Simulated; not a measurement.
# Cl, PBE: a self-consistent calculation at fixed positions

Program: an electronic-structure code (development build), plane waves with its own PAW datasets. The system is an isolated atom, molecule or cluster in a periodic box.

## Input

Lengths are in Å, energies in eV and positions fractional. Keys for the starting density, mixing and convergence are left out.

```yaml
crystal:
  lattice:
    - [8.952052, 0.0, 0.0]
    - [0.0, 6.311718, 0.0]
    - [0.0, 0.0, 8.346817]
  atoms:
    - { symbol: Cl, position: [0.32222, 0.61901, 0.052081] }
kpoints:
  mp_grid: { grid: [1, 1, 1], shift: [0.0, 0.0, 0.0] }
magnetization:
  spin_polarized: false
scf:
  occupations: { method: fermi_dirac }
  lower_state_search: "off"
hamiltonian:
  pseudopotentials: { kind: paw }
  xc: pbe
basis:
  ecutwfc: 420
```

## Result

- Free energy: -1077.9488 eV per cell, -1077.9488 eV per atom (its zero depends on the PAW datasets)
- Energy extrapolated to zero smearing: -1077.8137 eV per cell
- Valence electrons: 7
- k-points at the start of the run: 1
- Spin: not polarised

Electrons near each atom are the smooth valence density's integral over a sphere (radii in Å: Cl 1.28). The spheres may overlap, only waves up to 11 Å⁻¹ are summed, and the values aren't ionic charges.

| Atom | Electrons |
|---|---|
| Cl 1 | 5.82 |

Long-wave Fourier components of the smooth valence density, as its integral over the cell times exp(-iG·r), in electrons:

| h k l | d, Å | Re | Im |
|---|---|---|---|
| 1 0 0 | 8.952 | -2.82 | -5.78 |
| 0 0 1 | 8.347 | 6.01 | -2.04 |
| 0 1 0 | 6.312 | -4.34 | 4.02 |
| 1 0 1 | 6.105 | -4.11 | -4.15 |
| 1 0 -1 | 6.105 | -0.74 | -5.79 |
| 1 1 0 | 5.159 | 5.08 | 1.96 |
| 1 -1 0 | 5.159 | -1.58 | 5.21 |
| 0 1 1 | 5.034 | -2.56 | 4.73 |
| 0 1 -1 | 5.034 | -4.91 | 2.19 |
| 2 0 0 | 4.476 | -3.09 | 3.95 |
| 1 1 1 | 4.388 | 4.95 | 0.21 |
| 1 1 -1 | 4.388 | 3.80 | 3.18 |
| 1 -1 1 | 4.388 | 0.17 | 4.95 |
| 1 -1 -1 | 4.388 | -2.88 | 4.03 |

This state isn't known to be the ground state.
